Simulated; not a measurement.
# Mn2Bi2, a composed functional: a self-consistent calculation at fixed positions

Program: an electronic-structure code (development build), plane waves with its own PAW datasets. The cell is a known structure type with other elements put in, at an estimated volume. It was generated, and needn't be a real material.

## Input

Lengths are in Å, energies in eV and positions fractional. Keys for the starting density, mixing and convergence are left out.

```yaml
crystal:
  lattice:
    - [4.229938, 0.0, 0.0]
    - [-2.114969, 3.663238, 0.0]
    - [0.0, 0.0, 5.891335]
  atoms:
    - { symbol: Mn, position: [0.0, 0.0, 0.0] }
    - { symbol: Mn, position: [0.0, 0.0, 0.5] }
    - { symbol: Bi, position: [0.3333, 0.6667, 0.25] }
    - { symbol: Bi, position: [0.6666, 0.3333, 0.75] }
kpoints:
  mp_grid: { grid: [5, 5, 3], shift: [0.0, 0.0, 0.0] }
magnetization:
  spin_polarized: false
scf:
  occupations: { method: fermi_dirac }
  lower_state_search: "off"
hamiltonian:
  pseudopotentials: { kind: paw }
  xc: { exchange: r2scan, correlation: pbe }
basis:
  ecutwfc: 500
```

## Result

- Free energy: -32620.9534 eV per cell, -8155.2383 eV per atom (its zero depends on the PAW datasets)
- Energy extrapolated to zero smearing: -32620.8072 eV per cell
- Valence electrons: 60
- k-points at the start of the run: 18
- Spin: not polarised

Electrons near each atom are the smooth valence density's integral over a sphere (radii in Å: Mn 1.40, Bi 1.40). The spheres may overlap, only waves up to 11 Å⁻¹ are summed, and the values aren't ionic charges.

| Atom | Electrons |
|---|---|
| Mn 1 | 14.25 |
| Mn 2 | 14.25 |
| Bi 3 | 12.89 |
| Bi 4 | 12.89 |

Long-wave Fourier components of the smooth valence density, as its integral over the cell times exp(-iG·r), in electrons:

| h k l | d, Å | Re | Im |
|---|---|---|---|
| 0 1 0 | 3.663 | 13.6 | 0.00 |
| 1 0 0 | 3.663 | 13.6 | 0.00 |
| 1 -1 0 | 3.663 | 13.6 | 0.00 |
| 0 1 1 | 3.111 | 14.1 | 0.00 |
| 0 1 -1 | 3.111 | -14.1 | 0.00 |
| 1 0 1 | 3.111 | -14.1 | 0.00 |
| 1 0 -1 | 3.111 | 14.1 | 0.00 |
| 1 -1 1 | 3.111 | 14.1 | 0.00 |
| 1 -1 -1 | 3.111 | -14.1 | 0.00 |
| 0 0 2 | 2.946 | 5.02 | 0.00 |
| 0 1 2 | 2.296 | 22.6 | 0.00 |
| 0 1 -2 | 2.296 | 22.6 | 0.00 |
| 1 0 2 | 2.296 | 22.6 | 0.00 |
| 1 0 -2 | 2.296 | 22.6 | 0.00 |

This state isn't known to be the ground state.
